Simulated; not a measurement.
# Si2YOs2, a composed functional: a self-consistent calculation at fixed positions

Program: an electronic-structure code (development build), plane waves with its own PAW datasets. The cell is a known structure type with other elements put in, at an estimated volume. It was generated, and needn't be a real material.

## Input

Lengths are in Å, energies in eV and positions fractional. Keys for the starting density, mixing and convergence are left out.

```yaml
crystal:
  lattice:
    - [0.0, 4.119173, 0.0]
    - [4.119173, 0.0, 0.0]
    - [2.059587, 2.059587, -4.822432]
  atoms:
    - { symbol: Si, position: [0.375, 0.375, 0.25] }
    - { symbol: Si, position: [0.625, 0.625, 0.75] }
    - { symbol: "Y", position: [0.0, 0.0, 0.0] }
    - { symbol: Os, position: [0.75, 0.25, 0.5] }
    - { symbol: Os, position: [0.25, 0.75, 0.5] }
kpoints:
  mp_grid: { grid: [5, 5, 4], shift: [0.0, 0.0, 0.5] }
magnetization:
  spin_polarized: false
scf:
  occupations: { method: fermi_dirac }
  lower_state_search: "off"
hamiltonian:
  pseudopotentials: { kind: paw }
  xc: { exchange: r2scan, correlation: pbesol }
basis:
  ecutwfc: 500
```

## Result

- Free energy: -27973.9875 eV per cell, -5594.7975 eV per atom (its zero depends on the PAW datasets)
- Energy extrapolated to zero smearing: -27973.9466 eV per cell
- Valence electrons: 51
- k-points at the start of the run: 30
- Spin: not polarised

Electrons near each atom are the smooth valence density's integral over a sphere (radii in Å: Si 1.40, Y 1.40, Os 1.40). The spheres may overlap, only waves up to 11 Å⁻¹ are summed, and the values aren't ionic charges.

| Atom | Electrons |
|---|---|
| Si 1 | 4.22 |
| Si 2 | 4.22 |
| Y 3 | 8.85 |
| Os 4 | 15.23 |
| Os 5 | 15.23 |

Long-wave Fourier components of the smooth valence density, as its integral over the cell times exp(-iG·r), in electrons:

| h k l | d, Å | Re | Im |
|---|---|---|---|
| 0 0 1 | 4.822 | -17.7 | 0.00 |
| 0 1 0 | 3.788 | 4.01 | 0.00 |
| 0 1 1 | 3.788 | 4.01 | 0.00 |
| 1 0 0 | 3.788 | 4.01 | 0.00 |
| 1 0 1 | 3.788 | 4.01 | 0.00 |
| 1 1 1 | 2.913 | -10.7 | 0.00 |
| 1 -1 0 | 2.913 | -10.7 | 0.00 |
| 0 1 -1 | 2.534 | 5.07 | 0.00 |
| 1 0 -1 | 2.534 | 5.07 | 0.00 |
| 0 1 2 | 2.534 | 5.08 | 0.00 |
| 1 0 2 | 2.534 | 5.08 | 0.00 |
| 1 1 0 | 2.493 | 18.7 | 0.00 |
| 1 1 2 | 2.493 | 18.7 | 0.00 |
| 1 -1 1 | 2.493 | 18.7 | 0.00 |

This state isn't known to be the ground state.
